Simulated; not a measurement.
# LuZn, PBE: a self-consistent calculation at fixed positions

Program: an electronic-structure code (development build), plane waves with its own PAW datasets. The cell is a known structure type with other elements put in, then strained and with its atoms displaced. It was generated, and needn't be a real material.

## Input

Lengths are in Å, energies in eV and positions fractional. Keys for the starting density, mixing and convergence are left out.

```yaml
crystal:
  lattice:
    - [3.55633, 0.045838, 0.070722]
    - [0.045838, 3.592191, 0.090578]
    - [0.070722, 0.090578, 3.580805]
  atoms:
    - { symbol: Lu, position: [0.053883, 0.864395, 0.964608] }
    - { symbol: Zn, position: [0.52234, 0.507683, 0.509198] }
kpoints:
  mp_grid: { grid: [5, 5, 5], shift: [0.5, 0.5, 0.0] }
magnetization:
  spin_polarized: false
scf:
  occupations: { method: fermi_dirac, width: 0.0105 }
  lower_state_search: "off"
hamiltonian:
  pseudopotentials: { kind: paw }
  xc: pbe
basis:
  ecutwfc: 420
```

## Result

- Free energy: -18051.6797 eV per cell, -9025.8398 eV per atom (its zero depends on the PAW datasets)
- Energy extrapolated to zero smearing: -18051.6795 eV per cell
- Valence electrons: 37
- k-points at the start of the run: 63
- Spin: not polarised

Electrons near each atom are the smooth valence density's integral over a sphere (radii in Å: Lu 1.40, Zn 1.40). The spheres may overlap, only waves up to 11 Å⁻¹ are summed, and the values aren't ionic charges.

| Atom | Electrons |
|---|---|
| Lu 1 | 22.83 |
| Zn 2 | 11.31 |

Long-wave Fourier components of the smooth valence density, as its integral over the cell times exp(-iG·r), in electrons:

| h k l | d, Å | Re | Im |
|---|---|---|---|
| 0 1 0 | 3.588 | 3.10 | 14.6 |
| 0 0 1 | 3.575 | 9.06 | 4.69 |
| 1 0 0 | 3.554 | 8.52 | -4.95 |
| 0 1 1 | 2.598 | 15.1 | 12.9 |
| 1 0 1 | 2.571 | 22.9 | -3.28 |
| 1 1 0 | 2.556 | 20.9 | 6.16 |
| 1 -1 0 | 2.495 | 13.1 | -14.7 |
| 1 0 -1 | 2.473 | 20.2 | -8.63 |
| 0 1 -1 | 2.472 | 19.6 | 8.94 |
| 1 1 1 | 2.144 | 3.59 | 10.7 |
| 1 -1 -1 | 2.053 | -4.35 | -12.6 |
| 1 -1 1 | 2.039 | 0.99 | -9.67 |
| 1 1 -1 | 2.020 | 5.94 | 4.48 |
| 0 2 0 | 1.794 | 4.25 | 10.5 |

This state isn't known to be the ground state.
